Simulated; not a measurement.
# O8In2Se2, PBE: a self-consistent calculation at fixed positions

Program: an electronic-structure code (development build), plane waves with its own PAW datasets. The cell is a known structure type with other elements put in, then strained and with its atoms displaced. It was generated, and needn't be a real material.

## Input

Lengths are in Å, energies in eV and positions fractional. Keys for the starting density, mixing and convergence are left out.

```yaml
crystal:
  lattice:
    - [6.561027, -0.031156, 0.010491]
    - [-0.022823, 4.822723, -0.014622]
    - [0.007776, -0.014794, 4.874265]
  atoms:
    - { symbol: O, position: [0.001073, 0.661444, 0.417112] }
    - { symbol: O, position: [0.500445, 0.337381, 0.923128] }
    - { symbol: In, position: [0.003582, 0.860345, 0.003199] }
    - { symbol: In, position: [0.503003, 0.137369, 0.50119] }
    - { symbol: O, position: [0.001553, 0.299854, 0.802544] }
    - { symbol: O, position: [0.500579, 0.701105, 0.308611] }
    - { symbol: Se, position: [0.001154, 0.343232, 0.485747] }
    - { symbol: Se, position: [0.500491, 0.659215, 0.979012] }
    - { symbol: O, position: [0.690463, 0.813387, 0.830238] }
    - { symbol: O, position: [0.801057, 0.181735, 0.323843] }
    - { symbol: O, position: [0.304717, 0.8109, 0.835807] }
    - { symbol: O, position: [0.194634, 0.187743, 0.334965] }
kpoints:
  mp_grid: { grid: [3, 4, 4], shift: [0.0, 0.0, 0.5] }
magnetization:
  spin_polarized: false
scf:
  occupations: { method: fermi_dirac }
  lower_state_search: "off"
hamiltonian:
  pseudopotentials: { kind: paw }
  xc: pbe
basis:
  ecutwfc: 420
```

## Result

- Free energy: -26660.8181 eV per cell, -2221.7348 eV per atom (its zero depends on the PAW datasets)
- Energy extrapolated to zero smearing: -26660.7682 eV per cell
- Valence electrons: 106
- k-points at the start of the run: 24
- Spin: not polarised

Electrons near each atom are the smooth valence density's integral over a sphere (radii in Å: O 0.95, In 1.40, Se 1.40). The spheres may overlap, only waves up to 11 Å⁻¹ are summed, and the values aren't ionic charges.

| Atom | Electrons |
|---|---|
| O 1 | 5.90 |
| O 2 | 5.90 |
| In 3 | 11.41 |
| In 4 | 11.40 |
| O 5 | 5.91 |
| O 6 | 5.83 |
| Se 7 | 18.79 |
| Se 8 | 18.89 |
| O 9 | 5.86 |
| O 10 | 5.76 |
| O 11 | 5.84 |
| O 12 | 5.82 |

Long-wave Fourier components of the smooth valence density, as its integral over the cell times exp(-iG·r), in electrons:

| h k l | d, Å | Re | Im |
|---|---|---|---|
| 1 0 0 | 6.561 | -0.26 | -0.16 |
| 0 0 1 | 4.874 | 0.06 | 0.18 |
| 0 1 0 | 4.822 | -1.91 | 0.29 |
| 1 0 1 | 3.918 | -14.5 | -4.39 |
| 1 0 -1 | 3.907 | -14.9 | 4.14 |
| 1 -1 0 | 3.903 | -0.54 | 14.0 |
| 1 1 0 | 3.868 | -0.13 | -13.4 |
| 0 1 -1 | 3.439 | 4.93 | 30.3 |
| 0 1 1 | 3.418 | -4.71 | 29.4 |
| 2 0 0 | 3.280 | 42.5 | -1.51 |
| 1 -1 1 | 3.057 | 22.4 | -1.52 |
| 1 -1 -1 | 3.037 | 23.5 | 0.74 |
| 1 1 -1 | 3.034 | 22.9 | 1.26 |
| 1 1 1 | 3.026 | 24.6 | -1.58 |

This state isn't known to be the ground state.
